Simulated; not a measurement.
# Yb4Au6Sn4, PBE: a self-consistent calculation at fixed positions

Program: an electronic-structure code (development build), plane waves with its own PAW datasets. The cell is strained, with displaced atoms. It was generated, and needn't be a real material.

## Input

Lengths are in Å, energies in eV and positions fractional. Keys for the starting density, mixing and convergence are left out.

```yaml
crystal:
  lattice:
    - [4.710892, 0.06297, -0.155909]
    - [-2.300913, 4.121887, 0.097314]
    - [-2.848399, 1.42626, 16.409964]
  atoms:
    - { symbol: Yb, position: [0.411748, 0.571458, 0.272256] }
    - { symbol: Yb, position: [0.564647, 0.414175, 0.730723] }
    - { symbol: Yb, position: [0.519398, 0.502853, 0.501531] }
    - { symbol: Yb, position: [0.0024, 0.996808, 0.001847] }
    - { symbol: Au, position: [0.078291, 0.952372, 0.197716] }
    - { symbol: Au, position: [0.939931, 0.077574, 0.806639] }
    - { symbol: Au, position: [0.206983, 0.798239, 0.604426] }
    - { symbol: Au, position: [0.797822, 0.209666, 0.388795] }
    - { symbol: Au, position: [0.362295, 0.636398, 0.064797] }
    - { symbol: Au, position: [0.630388, 0.342124, 0.929239] }
    - { symbol: Sn, position: [0.120156, 0.8737, 0.381638] }
    - { symbol: Sn, position: [0.890012, 0.13377, 0.622942] }
    - { symbol: Sn, position: [0.27319, 0.725398, 0.868334] }
    - { symbol: Sn, position: [0.703865, 0.28671, 0.126506] }
kpoints:
  mp_grid: { grid: [5, 4, 2], shift: [0.0, 0.5, 0.5] }
magnetization:
  spin_polarized: false
scf:
  occupations: { method: fermi_dirac }
  lower_state_search: "off"
hamiltonian:
  pseudopotentials: { kind: paw }
  xc: pbe
basis:
  ecutwfc: 420
```

## Result

- Free energy: -158182.1692 eV per cell, -11298.7264 eV per atom (its zero depends on the PAW datasets)
- Energy extrapolated to zero smearing: -158181.9301 eV per cell
- Valence electrons: 266
- k-points at the start of the run: 20
- Spin: not polarised

Electrons near each atom are the smooth valence density's integral over a sphere (radii in Å: Yb 1.40, Au 1.40, Sn 1.40). The spheres may overlap, only waves up to 11 Å⁻¹ are summed, and the values aren't ionic charges.

| Atom | Electrons |
|---|---|
| Yb 1 | 22.02 |
| Yb 2 | 22.03 |
| Yb 3 | 21.98 |
| Yb 4 | 22.12 |
| Au 5 | 17.89 |
| Au 6 | 17.92 |
| Au 7 | 17.90 |
| Au 8 | 17.90 |
| Au 9 | 17.91 |
| Au 10 | 17.89 |
| Sn 11 | 12.37 |
| Sn 12 | 12.37 |
| Sn 13 | 12.25 |
| Sn 14 | 12.23 |

Long-wave Fourier components of the smooth valence density, as its integral over the cell times exp(-iG·r), in electrons:

| h k l | d, Å | Re | Im |
|---|---|---|---|
| 0 0 1 | 16.299 | 10.3 | 0.45 |
| 0 0 2 | 8.149 | 5.07 | 1.71 |
| 0 0 3 | 5.433 | 9.45 | 0.53 |
| 0 1 0 | 4.134 | -6.21 | -4.90 |
| 1 0 -1 | 4.117 | 28.6 | -1.38 |
| 1 0 0 | 4.107 | -7.51 | -3.37 |
| 0 1 1 | 4.101 | 32.8 | -1.77 |
| 0 0 4 | 4.075 | 6.73 | -5.85 |
| 1 -1 -1 | 4.052 | -8.09 | 1.77 |
| 1 -1 0 | 3.953 | 30.7 | -3.30 |
| 0 1 -1 | 3.919 | 0.49 | -2.32 |
| 1 -1 -2 | 3.912 | -2.34 | -0.54 |
| 1 0 -2 | 3.885 | 15.6 | 2.63 |
| 1 0 1 | 3.861 | -1.94 | -2.71 |

This state isn't known to be the ground state.
